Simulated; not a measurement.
# P2Cu2Si2, PBE: a self-consistent calculation at fixed positions

Program: an electronic-structure code (development build), plane waves with its own PAW datasets. The cell is a known structure type with other elements put in, then strained and with its atoms displaced. It was generated, and needn't be a real material.

## Input

Lengths are in Å, energies in eV and positions fractional. Keys for the starting density, mixing and convergence are left out.

```yaml
crystal:
  lattice:
    - [1.921172, 3.499931, 0.040962]
    - [-1.977806, 3.532629, 0.023159]
    - [0.03082, 0.064091, 6.725482]
  atoms:
    - { symbol: P, position: [0.004456, 0.013729, 0.989278] }
    - { symbol: P, position: [0.000194, 0.007625, 0.501075] }
    - { symbol: Cu, position: [0.314068, 0.331413, 0.250869] }
    - { symbol: Cu, position: [0.642127, 0.660482, 0.755066] }
    - { symbol: Si, position: [0.336712, 0.321304, 0.757115] }
    - { symbol: Si, position: [0.657442, 0.665359, 0.253997] }
kpoints:
  mp_grid: { grid: [5, 5, 3], shift: [0.0, 0.0, 0.0] }
magnetization:
  spin_polarized: false
scf:
  occupations: { method: fermi_dirac }
  lower_state_search: "off"
hamiltonian:
  pseudopotentials: { kind: paw }
  xc: pbe
basis:
  ecutwfc: 420
```

## Result

- Free energy: -16030.2906 eV per cell, -2671.7151 eV per atom (its zero depends on the PAW datasets)
- Energy extrapolated to zero smearing: -16030.2478 eV per cell
- Valence electrons: 56
- k-points at the start of the run: 38
- Spin: not polarised

Electrons near each atom are the smooth valence density's integral over a sphere (radii in Å: P 1.39, Cu 1.40, Si 1.40). The spheres may overlap, only waves up to 11 Å⁻¹ are summed, and the values aren't ionic charges.

| Atom | Electrons |
|---|---|
| P 1 | 4.23 |
| P 2 | 4.17 |
| Cu 3 | 18.76 |
| Cu 4 | 18.80 |
| Si 5 | 3.34 |
| Si 6 | 3.32 |

Long-wave Fourier components of the smooth valence density, as its integral over the cell times exp(-iG·r), in electrons:

| h k l | d, Å | Re | Im |
|---|---|---|---|
| 0 0 1 | 6.724 | 0.52 | 0.28 |
| 1 1 0 | 3.515 | -11.4 | -2.86 |
| 0 1 0 | 3.434 | -12.6 | -0.76 |
| 1 0 0 | 3.386 | -12.7 | -2.25 |
| 0 0 2 | 3.362 | -29.0 | 1.59 |
| 1 1 1 | 3.140 | 23.6 | 3.70 |
| 1 1 -1 | 3.092 | -23.8 | -4.81 |
| 0 1 1 | 3.059 | -23.5 | -0.09 |
| 0 1 -1 | 3.057 | 23.0 | 0.75 |
| 1 0 1 | 3.045 | -23.3 | -2.97 |
| 1 0 -1 | 3.003 | 22.7 | 3.61 |
| 1 1 2 | 2.453 | 15.2 | 1.59 |
| 1 1 -2 | 2.407 | 13.6 | 2.13 |
| 1 0 2 | 2.406 | 14.8 | 1.33 |

This state isn't known to be the ground state.
